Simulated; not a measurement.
# Fe5Gd, PBE: a self-consistent calculation at fixed positions

Program: an electronic-structure code (development build), plane waves with its own PAW datasets. The cell is strained, with displaced atoms. It was generated, and needn't be a real material.

## Input

Lengths are in Å, energies in eV and positions fractional. Keys for the starting density, mixing and convergence are left out.

```yaml
crystal:
  lattice:
    - [2.464493, 4.300899, 0.018434]
    - [-2.507089, 4.325492, 0.005385]
    - [0.0109, 0.011488, 4.119516]
  atoms:
    - { symbol: Fe, position: [0.536267, 0.503385, 0.419307] }
    - { symbol: Fe, position: [0.44654, 0.018775, 0.553933] }
    - { symbol: Fe, position: [0.998975, 0.519581, 0.495061] }
    - { symbol: Fe, position: [0.331235, 0.359603, 0.067304] }
    - { symbol: Fe, position: [0.636099, 0.735591, 0.96197] }
    - { symbol: Gd, position: [0.935794, 0.032605, 0.056817] }
kpoints:
  mp_grid: { grid: [4, 4, 5], shift: [0.5, 0.0, 0.0] }
magnetization:
  spin_polarized: false
scf:
  occupations: { method: fermi_dirac }
  lower_state_search: "off"
hamiltonian:
  pseudopotentials: { kind: paw }
  xc: pbe
basis:
  ecutwfc: 420
```

## Result

- Free energy: -31725.1019 eV per cell, -5287.5170 eV per atom (its zero depends on the PAW datasets)
- Energy extrapolated to zero smearing: -31724.5855 eV per cell
- Valence electrons: 98
- k-points at the start of the run: 40
- Spin: not polarised

Electrons near each atom are the smooth valence density's integral over a sphere (radii in Å: Fe 1.40, Gd 1.40). The spheres may overlap, only waves up to 11 Å⁻¹ are summed, and the values aren't ionic charges.

| Atom | Electrons |
|---|---|
| Fe 1 | 16.11 |
| Fe 2 | 16.03 |
| Fe 3 | 15.90 |
| Fe 4 | 16.09 |
| Fe 5 | 16.05 |
| Gd 6 | 16.05 |

Long-wave Fourier components of the smooth valence density, as the integral over the cell of the density times exp(-iG·r), in electrons:

| h k l | d, Å | Re | Im |
|---|---|---|---|
| 0 1 0 | 4.326 | -9.99 | 0.61 |
| 1 1 0 | 4.313 | -14.4 | 0.84 |
| 1 0 0 | 4.289 | -15.3 | 2.42 |
| 0 0 1 | 4.119 | -0.03 | -9.38 |
| 1 1 1 | 2.987 | 16.9 | -5.39 |
| 0 1 -1 | 2.986 | 19.1 | -8.18 |
| 1 0 1 | 2.982 | 2.91 | 3.01 |
| 0 1 1 | 2.981 | 6.10 | 9.54 |
| 1 1 -1 | 2.971 | 3.74 | 19.6 |
| 1 0 -1 | 2.960 | 7.25 | 5.72 |
| 1 2 0 | 2.500 | 16.3 | -10.2 |
| 1 -1 0 | 2.486 | 16.0 | 4.94 |
| 2 1 0 | 2.478 | 16.7 | 14.0 |
| 0 2 0 | 2.163 | 22.5 | -0.33 |

This state isn't known to be the ground state. Spin polarisation was switched off, and a magnetic state may lie much lower.
